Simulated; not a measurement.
# Li2Er2O4, PBE: a self-consistent calculation at fixed positions

Program: an electronic-structure code (development build), plane waves with its own PAW datasets. The cell is disordered. It was generated, and needn't be a real material.

## Input

Lengths are in Å, energies in eV and positions fractional. Keys for the starting density, mixing and convergence are left out.

```yaml
crystal:
  lattice:
    - [5.008745, -0.637311, 0.458036]
    - [-0.996428, 4.816746, -0.709923]
    - [-0.312776, -0.365796, 4.741298]
  atoms:
    - { symbol: Li, position: [0.551596, 0.974586, 0.129565] }
    - { symbol: Li, position: [0.291476, 0.978848, 0.674182] }
    - { symbol: Er, position: [0.0787, 0.320205, 0.402636] }
    - { symbol: Er, position: [0.707704, 0.72465, 0.586154] }
    - { symbol: O, position: [0.163474, 0.31064, 0.898959] }
    - { symbol: O, position: [0.024891, 0.904451, 0.009241] }
    - { symbol: O, position: [0.69151, 0.279704, 0.744133] }
    - { symbol: O, position: [0.77504, 0.438182, 0.092304] }
kpoints:
  mp_grid: { grid: [4, 4, 4], shift: [0.0, 0.5, 0.5] }
magnetization:
  spin_polarized: false
scf:
  occupations: { method: fermi_dirac }
  lower_state_search: "off"
hamiltonian:
  pseudopotentials: { kind: paw }
  xc: pbe
basis:
  ecutwfc: 420
```

## Result

- Free energy: -26848.0286 eV per cell, -3356.0036 eV per atom (its zero depends on the PAW datasets)
- Energy extrapolated to zero smearing: -26847.4706 eV per cell
- Valence electrons: 74
- k-points at the start of the run: 32
- Spin: not polarised

Electrons near each atom are the smooth valence density's integral over a sphere (radii in Å: Li 1.40, Er 1.40, O 0.95). The spheres may overlap, only waves up to 11 Å⁻¹ are summed, and the values aren't ionic charges.

| Atom | Electrons |
|---|---|
| Li 1 | 2.61 |
| Li 2 | 3.26 |
| Er 3 | 20.06 |
| Er 4 | 20.04 |
| O 5 | 5.45 |
| O 6 | 5.45 |
| O 7 | 5.50 |
| O 8 | 5.45 |

Long-wave Fourier components of the smooth valence density, as its integral over the cell times exp(-iG·r), in electrons:

| h k l | d, Å | Re | Im |
|---|---|---|---|
| 1 0 0 | 4.778 | 15.5 | 12.1 |
| 0 0 1 | 4.663 | -15.6 | 4.64 |
| 0 1 0 | 4.588 | -9.53 | -7.11 |
| 1 -1 0 | 4.051 | 15.0 | 11.3 |
| 0 1 -1 | 3.665 | 17.1 | -7.24 |
| 1 0 -1 | 3.398 | 7.94 | 4.09 |
| 1 -1 1 | 3.313 | -2.62 | -9.17 |
| 1 0 1 | 3.279 | -10.4 | -15.7 |
| 0 1 1 | 2.981 | -2.52 | -0.52 |
| 1 1 0 | 2.867 | -21.4 | -17.8 |
| 1 -1 -1 | 2.854 | -17.1 | -21.0 |
| 1 1 -1 | 2.622 | 21.5 | 8.59 |
| 2 -1 0 | 2.485 | 13.7 | 14.5 |
| 1 -2 0 | 2.404 | -11.7 | -20.7 |

This state isn't known to be the ground state.
